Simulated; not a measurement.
# Re2Ge2I2, r2SCAN: a self-consistent calculation at fixed positions

Program: an electronic-structure code (development build), plane waves with its own PAW datasets. The cell is disordered. It was generated, and needn't be a real material.

## Input

Lengths are in Å, energies in eV and positions fractional. Keys for the starting density, mixing and convergence are left out.

```yaml
crystal:
  lattice:
    - [6.000388, -0.352361, 0.448941]
    - [1.125682, 4.872452, -0.072719]
    - [0.341978, -0.474298, 4.789568]
  atoms:
    - { symbol: Re, position: [0.22032, 0.914987, 0.411019] }
    - { symbol: Re, position: [0.528911, 0.323834, 0.388094] }
    - { symbol: Ge, position: [0.335802, 0.498118, 0.934273] }
    - { symbol: Ge, position: [0.856122, 0.277363, 0.784344] }
    - { symbol: I, position: [0.562417, 0.920926, 0.869807] }
    - { symbol: I, position: [0.960199, 0.487586, 0.289639] }
kpoints:
  mp_grid: { grid: [3, 4, 4], shift: [0.5, 0.5, 0.0] }
magnetization:
  spin_polarized: false
scf:
  occupations: { method: methfessel_paxton, width: 0.2001 }
  lower_state_search: "off"
hamiltonian:
  pseudopotentials: { kind: paw }
  xc: r2scan
basis:
  ecutwfc: 500
```

## Result

- Free energy: -45412.8329 eV per cell, -7568.8055 eV per atom (its zero depends on the PAW datasets)
- Energy extrapolated to zero smearing: -45412.8312 eV per cell
- Valence electrons: 92
- k-points at the start of the run: 24
- Spin: not polarised

Electrons near each atom are the smooth valence density's integral over a sphere (radii in Å: Re 1.40, Ge 1.40, I 1.40). The spheres may overlap, only waves up to 11 Å⁻¹ are summed, and the values aren't ionic charges.

| Atom | Electrons |
|---|---|
| Re 1 | 13.20 |
| Re 2 | 13.33 |
| Ge 3 | 12.95 |
| Ge 4 | 12.87 |
| I 5 | 15.07 |
| I 6 | 15.17 |

Long-wave Fourier components of the smooth valence density, as its integral over the cell times exp(-iG·r), in electrons:

| h k l | d, Å | Re | Im |
|---|---|---|---|
| 1 0 0 | 5.858 | -8.15 | -1.97 |
| 0 1 0 | 4.895 | -10.6 | -10.9 |
| 0 0 1 | 4.735 | 0.42 | -0.62 |
| 1 1 0 | 4.149 | 2.46 | -3.47 |
| 1 0 1 | 4.030 | -17.6 | -6.77 |
| 0 1 -1 | 3.632 | -6.44 | -6.86 |
| 1 -1 0 | 3.458 | -22.3 | 2.66 |
| 1 0 -1 | 3.411 | 0.95 | 11.1 |
| 0 1 1 | 3.212 | -1.41 | 13.7 |
| 1 1 1 | 3.145 | -5.14 | 10.6 |
| 1 1 -1 | 3.096 | -9.55 | 2.40 |
| 1 -1 1 | 3.079 | -23.2 | 26.1 |
| 2 0 0 | 2.929 | 8.91 | 9.73 |
| 2 1 0 | 2.745 | 4.73 | -25.9 |

This state isn't known to be the ground state.
